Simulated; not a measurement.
# Al2BiAg3, a composed functional: a self-consistent calculation at fixed positions

Program: an electronic-structure code (development build), plane waves with its own PAW datasets. The cell is a known structure type with other elements put in, at an estimated volume. It was generated, and needn't be a real material.

## Input

Lengths are in Å, energies in eV and positions fractional. Keys for the starting density, mixing and convergence are left out.

```yaml
crystal:
  lattice:
    - [2.795616, 4.842147, 0.0]
    - [-2.795616, 4.842147, 0.0]
    - [0.0, 0.0, 4.54231]
  atoms:
    - { symbol: Al, position: [0.3333, 0.3334, 0.0] }
    - { symbol: Al, position: [0.6666, 0.6667, 0.0] }
    - { symbol: Bi, position: [0.0, 0.0, 0.0] }
    - { symbol: Ag, position: [0.5, 0.5, 0.5] }
    - { symbol: Ag, position: [0.5, 0.0, 0.5] }
    - { symbol: Ag, position: [0.0, 0.5, 0.5] }
kpoints:
  mp_grid: { grid: [2, 2, 2], shift: [0, 0, 0] }
magnetization:
  spin_polarized: false
scf:
  occupations: { method: fermi_dirac }
hamiltonian:
  pseudopotentials: { kind: paw }
  xc:
    exchange: pbe
    correlation: pbe
    exx: [{ coeff: 0.357, omega: 0.649 }, { coeff: 0.136 }]
basis:
  ecutwfc: 420
```

## Result

The hybrid ran on the mesh above. Its free energy and density were then corrected to a 4×4×4 mesh, by adding the change that a PBE run showed between the two meshes.

- Free energy: -36260.3336 eV per cell, -6043.3889 eV per atom (its zero depends on the PAW datasets)
- Valence electrons: 78
- k-points at the start of the run: 6
- Spin: not polarised

Electrons near each atom are the smooth valence density's integral over a sphere (radii in Å: Al 1.40, Bi 1.40, Ag 1.40). The spheres may overlap, only waves up to 11 Å⁻¹ are summed, and the values aren't ionic charges.

| Atom | Electrons |
|---|---|
| Al 1 | 1.96 |
| Al 2 | 1.96 |
| Bi 3 | 12.70 |
| Ag 4 | 18.17 |
| Ag 5 | 18.17 |
| Ag 6 | 18.17 |

Long-wave Fourier components of the smooth valence density, as its integral over the cell times exp(-iG·r), in electrons:

| h k l | d, Å | Re | Im |
|---|---|---|---|
| 0 1 0 | 4.842 | -6.26 | 0.00 |
| 1 0 0 | 4.842 | -6.26 | 0.00 |
| 1 1 0 | 4.842 | -6.25 | 0.00 |
| 0 0 1 | 4.542 | -33.3 | 0.00 |
| 0 1 1 | 3.313 | 21.5 | 0.00 |
| 0 1 -1 | 3.313 | 21.5 | 0.00 |
| 1 0 1 | 3.313 | 21.5 | 0.00 |
| 1 0 -1 | 3.313 | 21.5 | 0.00 |
| 1 1 1 | 3.313 | 21.5 | 0.00 |
| 1 1 -1 | 3.313 | 21.5 | 0.00 |
| 1 -1 0 | 2.796 | -4.07 | 0.00 |
| 1 2 0 | 2.796 | -4.07 | 0.00 |
| 2 1 0 | 2.796 | -4.07 | 0.00 |
| 0 2 0 | 2.421 | 37.5 | 0.00 |

This state isn't known to be the ground state.
